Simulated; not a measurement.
# S2LiIn, a composed functional: a self-consistent calculation at fixed positions

Program: an electronic-structure code (development build), plane waves with its own PAW datasets. The cell is a known structure type with other elements put in, at an estimated volume. It was generated, and needn't be a real material.

## Input

Lengths are in Å, energies in eV and positions fractional. Keys for the starting density, mixing and convergence are left out.

```yaml
crystal:
  lattice:
    - [3.612568, 0.0, 0.0]
    - [-1.806284, 3.12858, 0.0]
    - [0.0, 0.0, 6.559863]
  atoms:
    - { symbol: S, position: [0.3333, 0.6667, 0.235] }
    - { symbol: S, position: [0.6667, 0.3333, 0.765] }
    - { symbol: Li, position: [0.0, 0.0, 0.5] }
    - { symbol: In, position: [0.0, 0.0, 0.0] }
kpoints:
  mp_grid: { grid: [6, 6, 3], shift: [0.0, 0.0, 0.0] }
magnetization:
  spin_polarized: false
scf:
  occupations: { method: cold, width: 0.015 }
  lower_state_search: "off"
hamiltonian:
  pseudopotentials: { kind: paw }
  xc:
    exchange: { pbe: { weight: 1.0, kappa: 0.611, mu: 0.2725 } }
    correlation: pbesol
basis:
  ecutwfc: 420
```

## Result

- Free energy: -7675.3216 eV per cell, -1918.8304 eV per atom (its zero depends on the PAW datasets)
- Energy extrapolated to zero smearing: -7675.3216 eV per cell
- Valence electrons: 28
- k-points at the start of the run: 34
- Spin: not polarised

Electrons near each atom are the smooth valence density's integral over a sphere (radii in Å: S 1.32, Li 1.40, In 1.40). The spheres may overlap, only waves up to 11 Å⁻¹ are summed, and the values aren't ionic charges.

| Atom | Electrons |
|---|---|
| S 1 | 5.40 |
| S 2 | 5.40 |
| Li 3 | 2.54 |
| In 4 | 11.52 |

Long-wave Fourier components of the smooth valence density, as the integral over the cell of the density times exp(-iG·r), in electrons:

| h k l | d, Å | Re | Im |
|---|---|---|---|
| 0 0 1 | 6.560 | 9.68 | 0.00 |
| 0 0 2 | 3.280 | 3.88 | 0.00 |
| 1 0 0 | 3.129 | 6.78 | 0.00 |
| 0 1 0 | 3.129 | 6.78 | 0.00 |
| 1 -1 0 | 3.129 | 6.78 | 0.00 |
| 0 1 1 | 2.824 | 9.27 | 0.00 |
| 0 1 -1 | 2.824 | 1.01 | 0.00 |
| 1 0 1 | 2.824 | 1.01 | 0.00 |
| 1 0 -1 | 2.824 | 9.27 | 0.00 |
| 1 -1 1 | 2.824 | 9.27 | 0.00 |
| 1 -1 -1 | 2.824 | 1.01 | 0.00 |
| 1 0 2 | 2.264 | 8.02 | 0.00 |
| 1 0 -2 | 2.264 | 9.01 | 0.00 |
| 0 1 2 | 2.264 | 9.01 | 0.00 |

This state isn't known to be the ground state.
